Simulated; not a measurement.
# Pd2Sn2, a composed functional: a self-consistent calculation at fixed positions

Program: an electronic-structure code (development build), plane waves with its own PAW datasets. The cell is a slab in vacuum. It was generated, and needn't be a real material.

## Input

Lengths are in Å, energies in eV and positions fractional. Keys for the starting density, mixing and convergence are left out.

```yaml
crystal:
  lattice:
    - [5.549626, 0.0, 0.0]
    - [-0.213912, 4.312108, 0.0]
    - [0.0, 0.0, 14.07538]
  atoms:
    - { symbol: Pd, position: [0.000389, 0.432838, 0.220079] }
    - { symbol: Pd, position: [0.513232, 0.449174, 0.228583] }
    - { symbol: Sn, position: [0.254132, 0.412278, 0.044002] }
    - { symbol: Sn, position: [0.745242, 0.920808, 0.135629] }
kpoints:
  mp_grid: { grid: [3, 4, 1], shift: [0.5, 0.0, 0.0] }
magnetization:
  spin_polarized: false
scf:
  occupations: { method: fermi_dirac, width: 0.0133 }
  lower_state_search: "off"
hamiltonian:
  pseudopotentials: { kind: paw }
  xc: { exchange: slater, correlation: lda }
basis:
  ecutwfc: 420
```

## Result

- Free energy: -25444.8461 eV per cell, -6361.2115 eV per atom (its zero depends on the PAW datasets)
- Energy extrapolated to zero smearing: -25444.8436 eV per cell
- Valence electrons: 64
- k-points at the start of the run: 7
- Spin: not polarised

Electrons near each atom are the smooth valence density's integral over a sphere (radii in Å: Pd 1.40, Sn 1.40). The spheres may overlap, only waves up to 11 Å⁻¹ are summed, and the values aren't ionic charges.

| Atom | Electrons |
|---|---|
| Pd 1 | 17.12 |
| Pd 2 | 17.12 |
| Sn 3 | 11.99 |
| Sn 4 | 12.11 |

Long-wave Fourier components of the smooth valence density, as its integral over the cell times exp(-iG·r), in electrons:

| h k l | d, Å | Re | Im |
|---|---|---|---|
| 0 0 1 | 14.075 | 27.6 | -48.7 |
| 0 0 2 | 7.038 | -22.5 | -29.3 |
| 1 0 0 | 5.543 | -0.59 | 1.29 |
| 1 0 1 | 5.157 | 6.92 | -2.81 |
| 1 0 -1 | 5.157 | -6.32 | -3.62 |
| 0 0 3 | 4.692 | -15.8 | 12.3 |
| 1 0 2 | 4.354 | 5.43 | -12.4 |
| 1 0 -2 | 4.354 | -4.93 | -10.3 |
| 0 1 0 | 4.312 | -26.5 | -10.9 |
| 0 1 1 | 4.123 | -14.6 | 18.0 |
| 0 1 -1 | 4.123 | 1.21 | -25.2 |
| 0 1 2 | 3.677 | 14.3 | 8.29 |
| 0 1 -2 | 3.677 | 16.9 | 0.33 |
| 1 0 3 | 3.581 | -4.48 | -15.0 |

This state isn't known to be the ground state.
